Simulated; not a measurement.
# O2Sb4Mg4Mn4, a composed functional: a self-consistent calculation at fixed positions

Program: an electronic-structure code (development build), plane waves with its own PAW datasets. The cell is a known structure type with other elements put in, then strained and with its atoms displaced. It was generated, and needn't be a real material.

## Input

Lengths are in Å, energies in eV and positions fractional. Keys for the starting density, mixing and convergence are left out.

```yaml
crystal:
  lattice:
    - [4.2662, -0.055912, -0.024413]
    - [-2.181521, 3.710277, -0.029498]
    - [-0.103873, -0.204893, 17.634699]
  atoms:
    - { symbol: O, position: [0.357247, 0.629679, 0.750115] }
    - { symbol: O, position: [0.647187, 0.325931, 0.261419] }
    - { symbol: Sb, position: [0.338388, 0.671268, 0.379724] }
    - { symbol: Sb, position: [0.642134, 0.27768, 0.881789] }
    - { symbol: Sb, position: [0.314638, 0.669769, 0.115995] }
    - { symbol: Sb, position: [0.646084, 0.336471, 0.609158] }
    - { symbol: Mg, position: [0.996857, 0.000546, 0.240625] }
    - { symbol: Mg, position: [0.021473, 0.003532, 0.756528] }
    - { symbol: Mg, position: [0.01161, 0.041864, 0.005527] }
    - { symbol: Mg, position: [0.016448, 0.983984, 0.497388] }
    - { symbol: Mn, position: [0.359598, 0.623146, 0.653198] }
    - { symbol: Mn, position: [0.677317, 0.339345, 0.147532] }
    - { symbol: Mn, position: [0.406855, 0.71595, 0.857476] }
    - { symbol: Mn, position: [0.671156, 0.33552, 0.350111] }
kpoints:
  mp_grid: { grid: [5, 5, 1], shift: [0.0, 0.0, 0.5] }
magnetization:
  spin_polarized: false
scf:
  occupations: { method: fermi_dirac }
  lower_state_search: "off"
hamiltonian:
  pseudopotentials: { kind: paw }
  xc: { exchange: pbe, correlation: lda }
basis:
  ecutwfc: 420
```

## Result

- Free energy: -50762.1202 eV per cell, -3625.8657 eV per atom (its zero depends on the PAW datasets)
- Energy extrapolated to zero smearing: -50761.9065 eV per cell
- Valence electrons: 172
- k-points at the start of the run: 13
- Spin: not polarised

Electrons near each atom are the smooth valence density's integral over a sphere (radii in Å: O 0.95, Sb 1.40, Mg 1.40, Mn 1.40). The spheres may overlap, only waves up to 11 Å⁻¹ are summed, and the values aren't ionic charges.

| Atom | Electrons |
|---|---|
| O 1 | 5.76 |
| O 2 | 5.88 |
| Sb 3 | 13.36 |
| Sb 4 | 13.55 |
| Sb 5 | 13.38 |
| Sb 6 | 13.37 |
| Mg 7 | 8.75 |
| Mg 8 | 8.76 |
| Mg 9 | 8.68 |
| Mg 10 | 8.68 |
| Mn 11 | 15.36 |
| Mn 12 | 14.78 |
| Mn 13 | 15.13 |
| Mn 14 | 15.97 |

Long-wave Fourier components of the smooth valence density, as its integral over the cell times exp(-iG·r), in electrons:

| h k l | d, Å | Re | Im |
|---|---|---|---|
| 0 0 1 | 17.630 | 1.25 | -1.20 |
| 0 0 2 | 8.815 | -21.5 | 0.85 |
| 0 0 3 | 5.877 | -1.43 | -0.02 |
| 0 0 4 | 4.408 | -44.0 | -2.99 |
| 1 -1 0 | 3.733 | -12.2 | 2.02 |
| 0 1 0 | 3.681 | -15.4 | -3.39 |
| 1 -1 1 | 3.653 | -23.6 | 12.1 |
| 1 -1 -1 | 3.651 | 14.8 | -2.73 |
| 1 0 0 | 3.649 | -25.6 | 1.14 |
| 0 1 -1 | 3.620 | 20.9 | -2.18 |
| 1 0 -1 | 3.588 | -14.5 | 7.71 |
| 0 1 1 | 3.586 | -8.23 | 1.12 |
| 1 0 1 | 3.558 | 15.1 | -7.28 |
| 0 0 5 | 3.526 | -2.20 | 1.44 |

This state isn't known to be the ground state.
